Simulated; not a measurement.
# SnLi2Au, PBE: a self-consistent calculation at fixed positions

Program: an electronic-structure code (development build), plane waves with its own PAW datasets. The cell matches entry 1510220 of the Crystallography Open Database, at 1.037 times its volume per atom.

## Input

Lengths are in Å, energies in eV and positions fractional. Keys for the starting density, mixing and convergence are left out.

```yaml
crystal:
  lattice:
    - [0.0, 3.258594, 3.258594]
    - [3.258594, 0.0, 3.258594]
    - [3.258594, 3.258594, 0.0]
  atoms:
    - { symbol: Sn, position: [0.0, 0.0, 0.0] }
    - { symbol: Li, position: [0.5, 0.5, 0.5] }
    - { symbol: Li, position: [0.25, 0.25, 0.25] }
    - { symbol: Au, position: [0.75, 0.75, 0.75] }
kpoints:
  mp_grid: { grid: [5, 5, 5], shift: [0.0, 0.0, 0.0] }
magnetization:
  spin_polarized: false
scf:
  occupations: { method: fermi_dirac }
  lower_state_search: "off"
hamiltonian:
  pseudopotentials: { kind: paw }
  xc: pbe
basis:
  ecutwfc: 420
```

## Result

- Free energy: -19585.1099 eV per cell, -4896.2775 eV per atom (its zero depends on the PAW datasets)
- Energy extrapolated to zero smearing: -19585.0950 eV per cell
- Valence electrons: 39
- k-points at the start of the run: 10
- Spin: not polarised

Electrons near each atom are the smooth valence density's integral over a sphere (radii in Å: Sn 1.40, Li 1.40, Au 1.40). The spheres may overlap, only waves up to 11 Å⁻¹ are summed, and the values aren't ionic charges.

| Atom | Electrons |
|---|---|
| Sn 1 | 12.32 |
| Li 2 | 2.72 |
| Li 3 | 2.71 |
| Au 4 | 17.89 |

Long-wave Fourier components of the smooth valence density, as its integral over the cell times exp(-iG·r), in electrons:

| h k l | d, Å | Re | Im |
|---|---|---|---|
| 0 0 1 | 3.763 | 7.56 | 11.8 |
| 0 1 0 | 3.763 | 7.56 | 11.8 |
| 1 0 0 | 3.763 | 7.56 | 11.8 |
| 1 1 1 | 3.763 | 7.56 | -11.8 |
| 0 1 1 | 3.259 | -3.80 | 0.00 |
| 1 0 1 | 3.259 | -3.80 | 0.00 |
| 1 1 0 | 3.259 | -3.80 | 0.00 |
| 0 1 -1 | 2.304 | 18.1 | 0.00 |
| 1 0 -1 | 2.304 | 18.1 | 0.00 |
| 1 1 2 | 2.304 | 18.1 | 0.00 |
| 1 2 1 | 2.304 | 18.1 | 0.00 |
| 1 -1 0 | 2.304 | 18.1 | 0.00 |
| 2 1 1 | 2.304 | 18.1 | 0.00 |
| 1 1 -1 | 1.965 | 3.61 | 5.30 |

This state isn't known to be the ground state.
